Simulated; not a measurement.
# CrCo, revPBE: a self-consistent calculation at fixed positions

Program: an electronic-structure code (development build), plane waves with its own PAW datasets. The cell is a known structure type with other elements put in, at an estimated volume. It was generated, and needn't be a real material.

## Input

Lengths are in Å, energies in eV and positions fractional. Keys for the starting density, mixing and convergence are left out.

```yaml
crystal:
  lattice:
    - [2.83976625, 0.0, 0.0]
    - [0.0, 2.83976625, 0.0]
    - [0.0, 0.0, 2.83976625]
  atoms:
    - { symbol: Cr, position: [0.0, 0.0, 0.0], spin: 1.8, spin_axis: [0.29715, 0.49804, -0.81465] }
    - { symbol: Co, position: [0.5, 0.5, 0.5], spin: 1.8, spin_axis: [0.62921, -0.43025, -0.64729] }
kpoints:
  mp_grid: { grid: [6, 6, 6], shift: [0.0, 0.0, 0.0] }
magnetization:
  noncollinear: true
  spin_orbit: false
scf:
  occupations: { method: fermi_dirac, width: 0.0264 }
hamiltonian:
  pseudopotentials: { kind: paw }
  xc: revpbe
basis:
  ecutwfc: 420
```

## Result

The moments were held by a constraint that the input above leaves out: spin_locking {"lock_directions": true}.

- Free energy: -8510.2207 eV per cell, -4255.1104 eV per atom (its zero depends on the PAW datasets)
- Energy extrapolated to zero smearing: -8510.2195 eV per cell
- Valence electrons: 31
- k-points at the start of the run: 20
- Spin: spinor wavefunctions
- Total spin moment of the cell: about (1.3, 0.3, -2.3) μB

Electrons near each atom are the smooth valence density's integral over a sphere (radii in Å: Cr 1.40, Co 1.39). The spheres may overlap, only waves up to 11 Å⁻¹ are summed, and the values aren't ionic charges. The spin moments are the program's own, under a smooth weight round each atom that overlaps its neighbours', so an atom can show some of a neighbour's spin and they needn't add up to the total.

| Atom | Electrons | Spin moment (x, y, z), μB |
|---|---|---|
| Cr 1 | 13.79 | 0.48, 0.78, -1.30 |
| Co 2 | 17.01 | 0.83, -0.50, -0.90 |

Long-wave Fourier components of the smooth valence density, as the integral over the cell of the density times exp(-iG·r), in electrons:

| h k l | d, Å | Re | Im |
|---|---|---|---|
| 0 0 1 | 2.840 | -3.20 | 0.00 |
| 0 1 0 | 2.840 | -3.20 | 0.00 |
| 1 0 0 | 2.840 | -3.20 | 0.00 |
| 0 1 1 | 2.008 | 16.1 | 0.00 |
| 0 1 -1 | 2.008 | 16.1 | 0.00 |
| 1 0 1 | 2.008 | 16.1 | 0.00 |
| 1 0 -1 | 2.008 | 16.1 | 0.00 |
| 1 1 0 | 2.008 | 16.1 | 0.00 |
| 1 -1 0 | 2.008 | 16.1 | 0.00 |
| 1 1 1 | 1.639 | -2.70 | 0.00 |
| 1 1 -1 | 1.639 | -2.70 | 0.00 |
| 1 -1 1 | 1.639 | -2.70 | 0.00 |
| 1 -1 -1 | 1.639 | -2.70 | 0.00 |
| 0 0 2 | 1.420 | 10.6 | 0.00 |
